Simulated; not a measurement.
# Ag3Ge2CaZnCl3, r2SCAN: a self-consistent calculation at fixed positions

Program: an electronic-structure code (development build), plane waves with its own PAW datasets. The cell is a stack of two films. It was generated, and needn't be a real material.

## Input

Lengths are in Å, energies in eV and positions fractional. Keys for the starting density, mixing and convergence are left out.

```yaml
crystal:
  lattice:
    - [4.537382, 0.001532, 0.005723]
    - [0.001532, 4.546925, 0.039233]
    - [0.014047, 0.096304, 11.079096]
  atoms:
    - { symbol: Ag, position: [0.969837, 0.648903, 0.358318] }
    - { symbol: Ag, position: [0.445252, 0.119732, 0.381631] }
    - { symbol: Ge, position: [0.435469, 0.593488, 0.293434] }
    - { symbol: Ge, position: [0.479153, 0.616994, 0.063559] }
    - { symbol: Ca, position: [0.939325, 0.073608, 0.162269] }
    - { symbol: Zn, position: [0.20145, 0.790945, 0.848293] }
    - { symbol: Ag, position: [0.79803, 0.306212, 0.629106] }
    - { symbol: Cl, position: [0.261997, 0.775458, 0.628151] }
    - { symbol: Cl, position: [0.729499, 0.81171, 0.857195] }
    - { symbol: Cl, position: [0.217553, 0.288886, 0.863667] }
kpoints:
  mp_grid: { grid: [4, 4, 2], shift: [0.0, 0.0, 0.5] }
magnetization:
  spin_polarized: false
scf:
  occupations: { method: gaussian, width: 0.0757 }
  lower_state_search: "off"
hamiltonian:
  pseudopotentials: { kind: paw }
  xc: r2scan
basis:
  ecutwfc: 500
```

## Result

- Free energy: -39817.4810 eV per cell, -3981.7481 eV per atom (its zero depends on the PAW datasets)
- Energy extrapolated to zero smearing: -39817.4745 eV per cell
- Valence electrons: 128
- k-points at the start of the run: 16
- Spin: not polarised

Electrons near each atom are the smooth valence density's integral over a sphere (radii in Å: Ag 1.40, Ge 1.40, Ca 1.40, Zn 1.40, Cl 1.28). The spheres may overlap, only waves up to 11 Å⁻¹ are summed, and the values aren't ionic charges.

| Atom | Electrons |
|---|---|
| Ag 1 | 18.24 |
| Ag 2 | 18.12 |
| Ge 3 | 13.39 |
| Ge 4 | 12.74 |
| Ca 5 | 8.31 |
| Zn 6 | 11.58 |
| Ag 7 | 17.70 |
| Cl 8 | 6.18 |
| Cl 9 | 6.38 |
| Cl 10 | 6.33 |

Long-wave Fourier components of the smooth valence density, as its integral over the cell times exp(-iG·r), in electrons:

| h k l | d, Å | Re | Im |
|---|---|---|---|
| 0 0 1 | 11.078 | -13.4 | -15.2 |
| 0 0 2 | 5.539 | -14.3 | 22.2 |
| 0 1 0 | 4.546 | -11.1 | 12.8 |
| 1 0 0 | 4.537 | -7.29 | -5.46 |
| 0 1 1 | 4.232 | 8.54 | 21.1 |
| 1 0 1 | 4.202 | -7.45 | 3.83 |
| 1 0 -1 | 4.195 | -0.41 | -21.5 |
| 0 1 -1 | 4.181 | -7.68 | 9.26 |
| 0 0 3 | 3.693 | 24.5 | -1.63 |
| 0 1 2 | 3.544 | -17.4 | 0.36 |
| 1 0 2 | 3.514 | 15.9 | -0.70 |
| 1 0 -2 | 3.506 | -29.1 | 5.87 |
| 0 1 -2 | 3.485 | 19.9 | -9.63 |
| 1 1 0 | 3.213 | 17.6 | -1.15 |

This state isn't known to be the ground state.
